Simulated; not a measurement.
# O3H2, r2SCAN: a self-consistent calculation at fixed positions

Program: an electronic-structure code (development build), plane waves with its own PAW datasets. The system is an isolated atom, molecule or cluster in a periodic box.

## Input

Lengths are in Å, energies in eV and positions fractional. Keys for the starting density, mixing and convergence are left out.

```yaml
crystal:
  lattice:
    - [12.96917, 0.0, 0.0]
    - [0.0, 12.567713, 0.0]
    - [0.0, 0.0, 12.429789]
  atoms:
    - { symbol: O, position: [0.45411119, 0.426731921, 0.483863098] }
    - { symbol: O, position: [0.451425187, 0.517556668, 0.542838785] }
    - { symbol: O, position: [0.529447371, 0.573268079, 0.515577358] }
    - { symbol: H, position: [0.413522553, 0.440504827, 0.431467036] }
    - { symbol: H, position: [0.586477447, 0.564198172, 0.568532964] }
kpoints:
  mp_grid: { grid: [1, 1, 1], shift: [0.0, 0.0, 0.0] }
magnetization:
  spin_polarized: false
scf:
  occupations: { method: fermi_dirac, width: 0.0608 }
  lower_state_search: "off"
hamiltonian:
  pseudopotentials: { kind: paw }
  xc: r2scan
basis:
  ecutwfc: 500
```

## Result

- Free energy: -1729.7798 eV per cell, -345.9560 eV per atom (its zero depends on the PAW datasets)
- Energy extrapolated to zero smearing: -1729.7798 eV per cell
- Valence electrons: 20
- k-points at the start of the run: 1
- Spin: not polarised

Electrons near each atom are the smooth valence density's integral over a sphere (radii in Å: O 0.95, H 0.66). The spheres may overlap, only waves up to 11 Å⁻¹ are summed, and the values aren't ionic charges.

| Atom | Electrons |
|---|---|
| O 1 | 6.12 |
| O 2 | 6.18 |
| O 3 | 6.14 |
| H 4 | 1.41 |
| H 5 | 0.99 |

Long-wave Fourier components of the smooth valence density, as its integral over the cell times exp(-iG·r), in electrons:

| h k l | d, Å | Re | Im |
|---|---|---|---|
| 1 0 0 | 12.969 | -18.8 | -2.40 |
| 0 1 0 | 12.568 | -18.1 | 0.65 |
| 0 0 1 | 12.430 | -19.2 | 1.55 |
| 1 1 0 | 9.025 | 15.7 | 1.60 |
| 1 -1 0 | 9.025 | 18.3 | 2.95 |
| 1 0 1 | 8.974 | 17.9 | 0.82 |
| 1 0 -1 | 8.974 | 18.0 | 3.74 |
| 0 1 1 | 8.838 | 16.5 | -2.11 |
| 0 1 -1 | 8.838 | 18.3 | 0.89 |
| 1 1 1 | 7.303 | -14.2 | -0.04 |
| 1 1 -1 | 7.303 | -15.9 | -3.01 |
| 1 -1 1 | 7.303 | -18.4 | -1.45 |
| 1 -1 -1 | 7.303 | -16.7 | -4.14 |
| 2 0 0 | 6.485 | 15.4 | 4.25 |

This state isn't known to be the ground state.
